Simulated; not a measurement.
# O3Zn, PBE: a self-consistent calculation at fixed positions

Program: an electronic-structure code (development build), plane waves with its own PAW datasets. The cell is a known structure type with other elements put in, then strained and with its atoms displaced. It was generated, and needn't be a real material.

## Input

Lengths are in Å, energies in eV and positions fractional. Keys for the starting density, mixing and convergence are left out.

```yaml
crystal:
  lattice:
    - [3.301543, 0.004864, 0.003399]
    - [0.004864, 3.300651, 0.005487]
    - [0.003399, 0.005487, 3.307886]
  atoms:
    - { symbol: O, position: [0.101451, 0.502113, 0.435586] }
    - { symbol: O, position: [0.527061, 0.070361, 0.539451] }
    - { symbol: O, position: [0.543182, 0.646581, 0.948754] }
    - { symbol: Zn, position: [0.039279, 0.93771, 0.035001] }
kpoints:
  mp_grid: { grid: [5, 5, 5], shift: [0.5, 0.0, 0.5] }
magnetization:
  spin_polarized: false
scf:
  occupations: { method: fermi_dirac }
  lower_state_search: "off"
hamiltonian:
  pseudopotentials: { kind: paw }
  xc: pbe
basis:
  ecutwfc: 420
```

## Result

- Free energy: -5010.8813 eV per cell, -1252.7203 eV per atom (its zero depends on the PAW datasets)
- Energy extrapolated to zero smearing: -5010.8148 eV per cell
- Valence electrons: 30
- k-points at the start of the run: 63
- Spin: not polarised

Electrons near each atom are the smooth valence density's integral over a sphere (radii in Å: O 0.95, Zn 1.40). The spheres may overlap, only waves up to 11 Å⁻¹ are summed, and the values aren't ionic charges.

| Atom | Electrons |
|---|---|
| O 1 | 5.38 |
| O 2 | 5.28 |
| O 3 | 5.43 |
| Zn 4 | 11.72 |

Long-wave Fourier components of the smooth valence density, as its integral over the cell times exp(-iG·r), in electrons:

| h k l | d, Å | Re | Im |
|---|---|---|---|
| 0 0 1 | 3.308 | 4.28 | -1.17 |
| 1 0 0 | 3.301 | 3.31 | -2.86 |
| 0 1 0 | 3.301 | 4.82 | 5.14 |
| 0 1 1 | 2.340 | 4.79 | 6.78 |
| 1 0 1 | 2.339 | 2.64 | -4.06 |
| 1 1 0 | 2.338 | 2.79 | 1.90 |
| 1 0 -1 | 2.334 | 5.94 | 5.10 |
| 0 1 -1 | 2.333 | 4.49 | 6.82 |
| 1 -1 0 | 2.331 | 2.27 | -1.07 |
| 1 1 1 | 1.913 | 12.3 | -5.19 |
| 1 -1 -1 | 1.906 | 11.9 | -2.65 |
| 1 1 -1 | 1.906 | 9.84 | -3.89 |
| 1 -1 1 | 1.905 | 11.1 | -2.94 |
| 0 0 2 | 1.654 | 10.0 | -0.48 |

This state isn't known to be the ground state.
